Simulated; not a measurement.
# La, r2SCAN: a self-consistent calculation at fixed positions

Program: an electronic-structure code (development build), plane waves with its own PAW datasets. The cell matches entry 1523533 of the Crystallography Open Database, at 0.980 times its volume per atom.

## Input

Lengths are in Å, energies in eV and positions fractional. Keys for the starting density, mixing and convergence are left out.

```yaml
crystal:
  lattice:
    - [0.0, 2.62797417, 2.62797417]
    - [2.62797417, 0.0, 2.62797417]
    - [2.62797417, 2.62797417, 0.0]
  atoms:
    - { symbol: La, position: [0.0, 0.0, 0.0] }
kpoints:
  mp_grid: { grid: [6, 6, 6], shift: [0.0, 0.0, 0.0] }
magnetization:
  spin_polarized: false
scf:
  occupations: { method: fermi_dirac }
  lower_state_search: "off"
hamiltonian:
  pseudopotentials: { kind: paw }
  xc: r2scan
basis:
  ecutwfc: 500
```

## Result

- Free energy: -6264.6999 eV per cell, -6264.6999 eV per atom (its zero depends on the PAW datasets)
- Energy extrapolated to zero smearing: -6264.6739 eV per cell
- Valence electrons: 11
- k-points at the start of the run: 16
- Spin: not polarised

Electrons near each atom are the smooth valence density's integral over a sphere (radii in Å: La 1.40). The spheres may overlap, only waves up to 11 Å⁻¹ are summed, and the values aren't ionic charges.

| Atom | Electrons |
|---|---|
| La 1 | 8.27 |

Long-wave Fourier components of the smooth valence density, as its integral over the cell times exp(-iG·r), in electrons:

| h k l | d, Å | Re | Im |
|---|---|---|---|
| 0 0 1 | 3.034 | 3.99 | 0.00 |
| 0 1 0 | 3.034 | 3.99 | 0.00 |
| 1 0 0 | 3.034 | 3.99 | 0.00 |
| 1 1 1 | 3.034 | 3.99 | 0.00 |
| 0 1 1 | 2.628 | 3.06 | 0.00 |
| 1 0 1 | 2.628 | 3.06 | 0.00 |
| 1 1 0 | 2.628 | 3.06 | 0.00 |
| 0 1 -1 | 1.858 | 1.03 | 0.00 |
| 1 0 -1 | 1.858 | 1.03 | 0.00 |
| 1 1 2 | 1.858 | 1.03 | 0.00 |
| 1 2 1 | 1.858 | 1.03 | 0.00 |
| 1 -1 0 | 1.858 | 1.03 | 0.00 |
| 2 1 1 | 1.858 | 1.03 | 0.00 |
| 0 1 2 | 1.585 | 0.25 | 0.00 |

This state isn't known to be the ground state.
